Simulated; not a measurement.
# SnF2N2H4, r2SCAN: a self-consistent calculation at fixed positions

Program: an electronic-structure code (development build), plane waves with its own PAW datasets. The cell is a slab in vacuum. It was generated, and needn't be a real material.

## Input

Lengths are in Å, energies in eV and positions fractional. Keys for the starting density, mixing and convergence are left out.

```yaml
crystal:
  lattice:
    - [4.849405, 0.0, 0.0]
    - [1.503327, -5.233639, 0.0]
    - [0.0, 0.0, 19.46026754]
  atoms:
    - { symbol: Sn, position: [0.026246, 0.950848, 0.4549328] }
    - { symbol: F, position: [0.754393, 0.754021, 0.43678742] }
    - { symbol: F, position: [0.276456, 0.167242, 0.47460229] }
    - { symbol: "N", position: [0.82672, 0.056635, 0.54161542] }
    - { symbol: "N", position: [0.296414, 0.653056, 0.51352456] }
    - { symbol: H, position: [0.628911, 0.050585, 0.54888088] }
    - { symbol: H, position: [0.46758, 0.643668, 0.51223506] }
    - { symbol: H, position: [0.851162, 0.210476, 0.56321258] }
    - { symbol: H, position: [0.279059, 0.489228, 0.49773497] }
kpoints:
  mp_grid: { grid: [4, 4, 1], shift: [0.0, 0.0, 0.0] }
magnetization:
  spin_polarized: false
scf:
  occupations: { method: gaussian, width: 0.0607 }
  lower_state_search: "off"
hamiltonian:
  pseudopotentials: { kind: paw }
  xc: r2scan
efield:
  axis: 3
  dipole_correction: true
  amplitude: -0.237
basis:
  ecutwfc: 500
```

## Result

- Free energy: -8489.3361 eV per cell, -943.2596 eV per atom (its zero depends on the PAW datasets)
- Energy extrapolated to zero smearing: -8489.3361 eV per cell
- Valence electrons: 42
- k-points at the start of the run: 10
- Spin: not polarised

Electrons near each atom are the smooth valence density's integral over a sphere (radii in Å: Sn 1.40, F 0.96, N 1.02, H 0.66). The spheres may overlap, only waves up to 11 Å⁻¹ are summed, and the values aren't ionic charges.

| Atom | Electrons |
|---|---|
| Sn 1 | 12.70 |
| F 2 | 6.73 |
| F 3 | 6.74 |
| N 4 | 5.42 |
| N 5 | 5.50 |
| H 6 | 1.03 |
| H 7 | 1.44 |
| H 8 | 1.05 |
| H 9 | 1.06 |

Long-wave Fourier components of the smooth valence density, as its integral over the cell times exp(-iG·r), in electrons:

| h k l | d, Å | Re | Im |
|---|---|---|---|
| 0 0 1 | 19.460 | -40.1 | -5.10 |
| 0 0 2 | 9.730 | 34.7 | 9.35 |
| 0 0 3 | 6.487 | -26.9 | -12.1 |
| 0 1 0 | 5.234 | 15.2 | 6.14 |
| 0 1 1 | 5.054 | -11.5 | -7.84 |
| 0 1 -1 | 5.054 | -17.3 | -3.33 |
| 0 0 4 | 4.865 | 17.9 | 13.1 |
| 1 0 0 | 4.661 | 9.33 | -1.78 |
| 0 1 2 | 4.609 | 6.99 | 8.28 |
| 0 1 -2 | 4.609 | 17.4 | -0.19 |
| 1 0 1 | 4.533 | -8.73 | 0.03 |
| 1 0 -1 | 4.533 | -8.77 | 4.57 |
| 1 0 2 | 4.204 | 7.28 | 0.52 |
| 1 0 -2 | 4.204 | 6.96 | -7.93 |

This state isn't known to be the ground state.
